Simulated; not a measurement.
# Bi2O4ISm, r2SCAN +U: a self-consistent calculation at fixed positions

Program: an electronic-structure code (development build), plane waves with its own PAW datasets. The cell is strained, with displaced atoms. It was generated, and needn't be a real material.

## Input

Lengths are in Å, energies in eV and positions fractional. Keys for the starting density, mixing and convergence are left out.

```yaml
crystal:
  lattice:
    - [3.947462, -0.005019, -0.000342]
    - [-0.005019, 3.950634, 0.002534]
    - [-0.000833, 0.006175, 9.612982]
  atoms:
    - { symbol: Bi, position: [0.503665, 0.494756, 0.736731] }
    - { symbol: Bi, position: [0.503737, 0.505317, 0.260594] }
    - { symbol: O, position: [0.5116, 0.98572, 0.855231] }
    - { symbol: O, position: [0.999213, 0.49007, 0.857832] }
    - { symbol: O, position: [0.501097, 0.998804, 0.147381] }
    - { symbol: O, position: [0.011022, 0.503555, 0.148604] }
    - { symbol: I, position: [0.992003, 0.010029, 0.498932] }
    - { symbol: Sm, position: [0.998027, 0.98701, 0.998944] }
kpoints:
  mp_grid: { grid: [5, 5, 2], shift: [0.5, 0.5, 0.5] }
magnetization:
  spin_polarized: false
scf:
  occupations: { method: fermi_dirac }
hamiltonian:
  pseudopotentials: { kind: paw }
  xc: r2scan
  hubbard:
    projectors: all-electron-ortho-atomic
    sites: [{ species: I, l: p, u_eff: 2.11 }]
basis:
  ecutwfc: 500
```

## Result

- Free energy: -42882.5492 eV per cell, -5360.3187 eV per atom (its zero depends on the PAW datasets)
- Energy extrapolated to zero smearing: -42882.4162 eV per cell
- Valence electrons: 87
- k-points at the start of the run: 25
- Spin: not polarised

Electrons near each atom are the smooth valence density's integral over a sphere (radii in Å: Bi 1.40, O 0.95, I 1.40, Sm 1.40). The spheres may overlap, only waves up to 11 Å⁻¹ are summed, and the values aren't ionic charges.

| Atom | Electrons |
|---|---|
| Bi 1 | 12.62 |
| Bi 2 | 12.67 |
| O 3 | 5.70 |
| O 4 | 5.70 |
| O 5 | 5.71 |
| O 6 | 5.71 |
| I 7 | 15.19 |
| Sm 8 | 13.67 |

Eigenvalues of the Hubbard occupation matrices (for one spin):

- I 7 5p: 0.90 0.93 0.93

Long-wave Fourier components of the smooth valence density, as its integral over the cell times exp(-iG·r), in electrons:

| h k l | d, Å | Re | Im |
|---|---|---|---|
| 0 0 1 | 9.613 | 11.0 | -0.24 |
| 0 0 2 | 4.806 | -1.92 | 0.14 |
| 0 1 0 | 3.951 | 3.46 | 0.39 |
| 1 0 0 | 3.947 | 3.51 | 1.29 |
| 0 1 1 | 3.656 | 0.51 | 1.84 |
| 0 1 -1 | 3.652 | -0.72 | 1.69 |
| 1 0 -1 | 3.652 | 0.54 | -0.40 |
| 1 0 1 | 3.651 | -0.56 | -0.50 |
| 0 0 3 | 3.204 | -15.2 | 0.82 |
| 0 1 2 | 3.054 | 34.7 | 0.43 |
| 1 0 -2 | 3.051 | 35.5 | -0.33 |
| 1 0 2 | 3.050 | 34.3 | 0.83 |
| 0 1 -2 | 3.050 | 34.8 | -0.44 |
| 1 -1 0 | 2.796 | 14.7 | 1.40 |

This state isn't known to be the ground state.
